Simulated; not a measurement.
# Tm2N2, r2SCAN: a self-consistent calculation at fixed positions

Program: an electronic-structure code (development build), plane waves with its own PAW datasets. The cell is a known structure type with other elements put in, at an estimated volume. It was generated, and needn't be a real material.

## Input

Lengths are in Å, energies in eV and positions fractional. Keys for the starting density, mixing and convergence are left out.

```yaml
crystal:
  lattice:
    - [4.79285497, 2.39642749, 2.39642749]
    - [2.39642749, 4.79285497, 2.39642749]
    - [2.39642749, 2.39642749, 4.79285497]
  atoms:
    - { symbol: Tm, position: [0.0, 0.0, 0.0], spin: 2.0 }
    - { symbol: Tm, position: [0.5, 0.5, 0.5], spin: -2.0 }
    - { symbol: "N", position: [0.25, 0.25, 0.25] }
    - { symbol: "N", position: [0.75, 0.75, 0.75] }
kpoints:
  mp_grid: { grid: [6, 6, 6], shift: [0.0, 0.0, 0.0] }
magnetization:
  spin_polarized: true
scf:
  occupations: { method: gaussian, width: 0.0429 }
hamiltonian:
  pseudopotentials: { kind: paw }
  xc: r2scan
basis:
  ecutwfc: 500
```

## Result

- Free energy: -26622.7924 eV per cell, -6655.6981 eV per atom (its zero depends on the PAW datasets)
- Energy extrapolated to zero smearing: -26622.7924 eV per cell
- Valence electrons: 56
- k-points at the start of the run: 112 (the crystal's symmetry wasn't imposed)
- Spin: collinear
- Total spin moment of the cell: about 0.0 μB

Electrons near each atom are the smooth valence density's integral over a sphere (radii in Å: Tm 1.40, N 1.02). The spheres may overlap, only waves up to 11 Å⁻¹ are summed, and the values aren't ionic charges. The spin moments are the program's own, from other spheres that don't overlap.

| Atom | Electrons | Spin moment, μB |
|---|---|---|
| Tm 1 | 20.92 | 1.92 |
| Tm 2 | 20.92 | -1.92 |
| N 3 | 4.90 | 0.00 |
| N 4 | 4.90 | 0.00 |

Long-wave Fourier components of the smooth valence density, as its integral over the cell times exp(-iG·r), in electrons:

| h k l | d, Å | Re | Im |
|---|---|---|---|
| 2 2 2 | 2.767 | 23.2 | 0.00 |
| 1 1 0 | 2.767 | 23.2 | 0.00 |
| 0 1 1 | 2.767 | 23.2 | 0.00 |
| 1 0 1 | 2.767 | 23.2 | 0.00 |
| 1 1 2 | 2.396 | 32.5 | 0.00 |
| 1 2 1 | 2.396 | 32.5 | 0.00 |
| 2 1 1 | 2.396 | 32.5 | 0.00 |
| 2 2 3 | 1.845 | 0.04 | 0.00 |
| 2 3 2 | 1.845 | -0.04 | 0.00 |
| 3 3 2 | 1.694 | 21.8 | 0.00 |
| 2 3 3 | 1.694 | 21.8 | 0.00 |
| 3 2 3 | 1.694 | 21.8 | 0.00 |
| 0 1 -1 | 1.694 | 21.8 | 0.00 |
| 1 0 -1 | 1.694 | 21.8 | 0.00 |

This state isn't known to be the ground state. An open f shell has many self-consistent states, and a run often ends in a higher one.
